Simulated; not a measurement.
# PbNbPtCu2Ag2S2, a composed functional: a self-consistent calculation at fixed positions

Program: an electronic-structure code (development build), plane waves with its own PAW datasets. The cell is a stack of two films. It was generated, and needn't be a real material.

## Input

Lengths are in Å, energies in eV and positions fractional. Keys for the starting density, mixing and convergence are left out.

```yaml
crystal:
  lattice:
    - [4.15342, 0.000201, -0.009989]
    - [-0.000324, -6.736694, -0.011471]
    - [-0.015245, 0.010885, 6.361723]
  atoms:
    - { symbol: Pb, position: [0.335697, 0.393903, 0.16001] }
    - { symbol: Nb, position: [0.322676, 0.878372, 0.158948], spin: 1.0 }
    - { symbol: Pt, position: [0.871009, 0.125875, 0.155301] }
    - { symbol: Cu, position: [0.535838, 0.410462, 0.766247], spin: 1.0 }
    - { symbol: Cu, position: [0.011371, 0.068107, 0.606803], spin: 1.0 }
    - { symbol: Ag, position: [0.554264, 0.776771, 0.83731] }
    - { symbol: Ag, position: [0.026278, 0.683946, 0.528286] }
    - { symbol: S, position: [0.557327, 0.070565, 0.584947] }
    - { symbol: S, position: [0.001219, 0.386207, 0.721282] }
kpoints:
  mp_grid: { grid: [4, 3, 3], shift: [0.5, 0.5, 0.5] }
magnetization:
  spin_polarized: true
scf:
  occupations: { method: fermi_dirac, width: 0.0178 }
hamiltonian:
  pseudopotentials: { kind: paw }
  xc:
    exchange: { pbe: { weight: 1.0, kappa: 0.709, mu: 0.2078 } }
    correlation: pbe
basis:
  ecutwfc: 420
```

## Result

- Free energy: -59117.5865 eV per cell, -6568.6207 eV per atom (its zero depends on the PAW datasets)
- Energy extrapolated to zero smearing: -59117.5841 eV per cell
- Valence electrons: 133
- k-points at the start of the run: 18
- Spin: collinear
- Total spin moment of the cell: about 0.7 μB

Electrons near each atom are the smooth valence density's integral over a sphere (radii in Å: Pb 1.40, Nb 1.40, Pt 1.40, Cu 1.40, Ag 1.40, S 1.32). The spheres may overlap, only waves up to 11 Å⁻¹ are summed, and the values aren't ionic charges. The spin moments are the program's own, from other spheres that don't overlap.

| Atom | Electrons | Spin moment, μB |
|---|---|---|
| Pb 1 | 12.06 | 0.02 |
| Nb 2 | 11.23 | 0.29 |
| Pt 3 | 17.01 | 0.02 |
| Cu 4 | 19.11 | 0.01 |
| Cu 5 | 19.23 | 0.00 |
| Ag 6 | 18.26 | 0.02 |
| Ag 7 | 18.12 | 0.01 |
| S 8 | 5.76 | -0.01 |
| S 9 | 5.79 | 0.00 |

Long-wave Fourier components of the smooth valence density, as its integral over the cell times exp(-iG·r), in electrons:

| h k l | d, Å | Re | Im |
|---|---|---|---|
| 0 1 0 | 6.737 | 7.75 | -0.73 |
| 0 0 1 | 6.362 | -3.91 | 21.3 |
| 0 1 -1 | 4.633 | 3.86 | 6.87 |
| 0 1 1 | 4.617 | -10.7 | -17.1 |
| 1 0 0 | 4.153 | 1.91 | -0.04 |
| 1 -1 0 | 3.536 | 14.8 | 11.3 |
| 1 1 0 | 3.535 | 26.9 | 0.61 |
| 1 0 -1 | 3.486 | -19.8 | 15.2 |
| 1 0 1 | 3.470 | -42.9 | -10.7 |
| 0 2 0 | 3.368 | -0.80 | 0.87 |
| 0 0 2 | 3.181 | -16.7 | -32.1 |
| 1 1 -1 | 3.098 | -8.74 | -15.8 |
| 1 -1 -1 | 3.093 | -4.85 | 2.75 |
| 1 -1 1 | 3.087 | 7.43 | 34.1 |

This state isn't known to be the ground state.
